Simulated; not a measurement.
# Be2Li2In2, PBE: a self-consistent calculation at fixed positions

Program: an electronic-structure code (development build), plane waves with its own PAW datasets. The cell is a known structure type with other elements put in, at an estimated volume. It was generated, and needn't be a real material.

## Input

Lengths are in Å, energies in eV and positions fractional. Keys for the starting density, mixing and convergence are left out.

```yaml
crystal:
  lattice:
    - [4.063934, 0.0, 0.0]
    - [-2.031967, 3.519471, 0.0]
    - [0.0, 0.0, 6.592887]
  atoms:
    - { symbol: Be, position: [0.3333, 0.6667, 0.0] }
    - { symbol: Be, position: [0.6666, 0.3333, 0.5] }
    - { symbol: Li, position: [0.0, 0.0, 0.159] }
    - { symbol: Li, position: [0.0, 0.0, 0.659] }
    - { symbol: In, position: [0.3333, 0.6667, 0.391] }
    - { symbol: In, position: [0.6666, 0.3333, 0.891] }
kpoints:
  mp_grid: { grid: [5, 5, 3], shift: [0.0, 0.0, 0.0] }
magnetization:
  spin_polarized: false
scf:
  occupations: { method: tetrahedron }
  lower_state_search: "off"
hamiltonian:
  pseudopotentials: { kind: paw }
  xc: pbe
basis:
  ecutwfc: 420
```

## Result

- Free energy: -11789.3297 eV per cell, -1964.8883 eV per atom (its zero depends on the PAW datasets)
- Valence electrons: 36
- k-points at the start of the run: 24
- Spin: not polarised

Electrons near each atom are the smooth valence density's integral over a sphere (radii in Å: Be 1.31, Li 1.40, In 1.40). The spheres may overlap, only waves up to 11 Å⁻¹ are summed, and the values aren't ionic charges.

| Atom | Electrons |
|---|---|
| Be 1 | 1.85 |
| Be 2 | 1.85 |
| Li 3 | 2.85 |
| Li 4 | 2.85 |
| In 5 | 11.65 |
| In 6 | 11.65 |

Long-wave Fourier components of the smooth valence density, as its integral over the cell times exp(-iG·r), in electrons:

| h k l | d, Å | Re | Im |
|---|---|---|---|
| 0 1 0 | 3.519 | -5.33 | 0.00 |
| 1 0 0 | 3.519 | -5.33 | 0.00 |
| 1 -1 0 | 3.519 | -5.33 | 0.00 |
| 0 0 2 | 3.296 | 3.13 | 12.4 |
| 0 1 1 | 3.105 | 8.50 | -9.37 |
| 0 1 -1 | 3.105 | -8.50 | -9.37 |
| 1 0 1 | 3.105 | -8.51 | 9.37 |
| 1 0 -1 | 3.105 | 8.50 | 9.38 |
| 1 -1 1 | 3.105 | 8.51 | -9.37 |
| 1 -1 -1 | 3.105 | -8.50 | -9.38 |
| 0 1 2 | 2.406 | -2.74 | -8.83 |
| 0 1 -2 | 2.406 | -2.74 | 8.83 |
| 1 0 2 | 2.406 | -2.74 | -8.84 |
| 1 0 -2 | 2.406 | -2.74 | 8.84 |

This state isn't known to be the ground state.
